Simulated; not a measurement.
# Sb2Se4Sn, BLYP with spin-orbit coupling: a self-consistent calculation at fixed positions

Program: an electronic-structure code (development build), plane waves with its own PAW datasets. The cell is a known structure type with other elements put in, at an estimated volume. It was generated, and needn't be a real material.

## Input

Lengths are in Å, energies in eV and positions fractional. Keys for the starting density, mixing and convergence are left out.

```yaml
crystal:
  lattice:
    - [4.047704, 0.0, 0.0]
    - [-2.023852, 3.505415, 0.0]
    - [-2.023852, 1.168472, 13.054081]
  atoms:
    - { symbol: Sb, position: [0.432, 0.568, 0.296] }
    - { symbol: Sb, position: [0.568, 0.432, 0.704] }
    - { symbol: Se, position: [0.146, 0.854, 0.438] }
    - { symbol: Se, position: [0.854, 0.146, 0.562] }
    - { symbol: Sn, position: [0.0, 0.0, 0.0] }
    - { symbol: Se, position: [0.284, 0.716, 0.852] }
    - { symbol: Se, position: [0.716, 0.284, 0.148] }
kpoints:
  mp_grid: { grid: [5, 5, 2], shift: [0.0, 0.0, 0.5] }
magnetization:
  noncollinear: true
  spin_orbit: true
scf:
  occupations: { method: fermi_dirac, width: 0.0304 }
hamiltonian:
  pseudopotentials: { kind: paw_fr }
  xc: blyp
basis:
  ecutwfc: 420
```

## Result

- Free energy: -40972.2773 eV per cell, -5853.1825 eV per atom (its zero depends on the PAW datasets)
- Energy extrapolated to zero smearing: -40972.2758 eV per cell
- Valence electrons: 108
- k-points at the start of the run: 15
- Spin: spinor wavefunctions, with every site's spin moment under 0.01 μB

Electrons near each atom are the smooth valence density's integral over a sphere (radii in Å: Sb 1.40, Se 1.40, Sn 1.40). The spheres may overlap, only waves up to 11 Å⁻¹ are summed, and the values aren't ionic charges.

| Atom | Electrons |
|---|---|
| Sb 1 | 12.86 |
| Sb 2 | 12.86 |
| Se 3 | 14.86 |
| Se 4 | 14.86 |
| Sn 5 | 12.04 |
| Se 6 | 14.94 |
| Se 7 | 14.94 |

Long-wave Fourier components of the smooth valence density, as the integral over the cell of the density times exp(-iG·r), in electrons:

| h k l | d, Å | Re | Im |
|---|---|---|---|
| 0 0 1 | 13.054 | -4.98 | 0.00 |
| 0 0 2 | 6.527 | 2.68 | 0.00 |
| 0 0 3 | 4.351 | -7.39 | 0.00 |
| 0 1 0 | 3.491 | 0.53 | 0.00 |
| 1 0 0 | 3.491 | 0.53 | 0.00 |
| 1 -1 -1 | 3.491 | 0.53 | 0.00 |
| 1 -1 0 | 3.451 | -5.77 | 0.00 |
| 0 1 1 | 3.451 | -5.77 | 0.00 |
| 1 0 -1 | 3.451 | -5.77 | 0.00 |
| 0 1 -1 | 3.300 | 1.39 | 0.00 |
| 1 0 1 | 3.300 | 1.39 | 0.00 |
| 1 -1 -2 | 3.300 | 1.39 | 0.00 |
| 0 0 4 | 3.264 | -2.92 | 0.00 |
| 1 0 -2 | 3.200 | -4.30 | 0.00 |

This state isn't known to be the ground state.
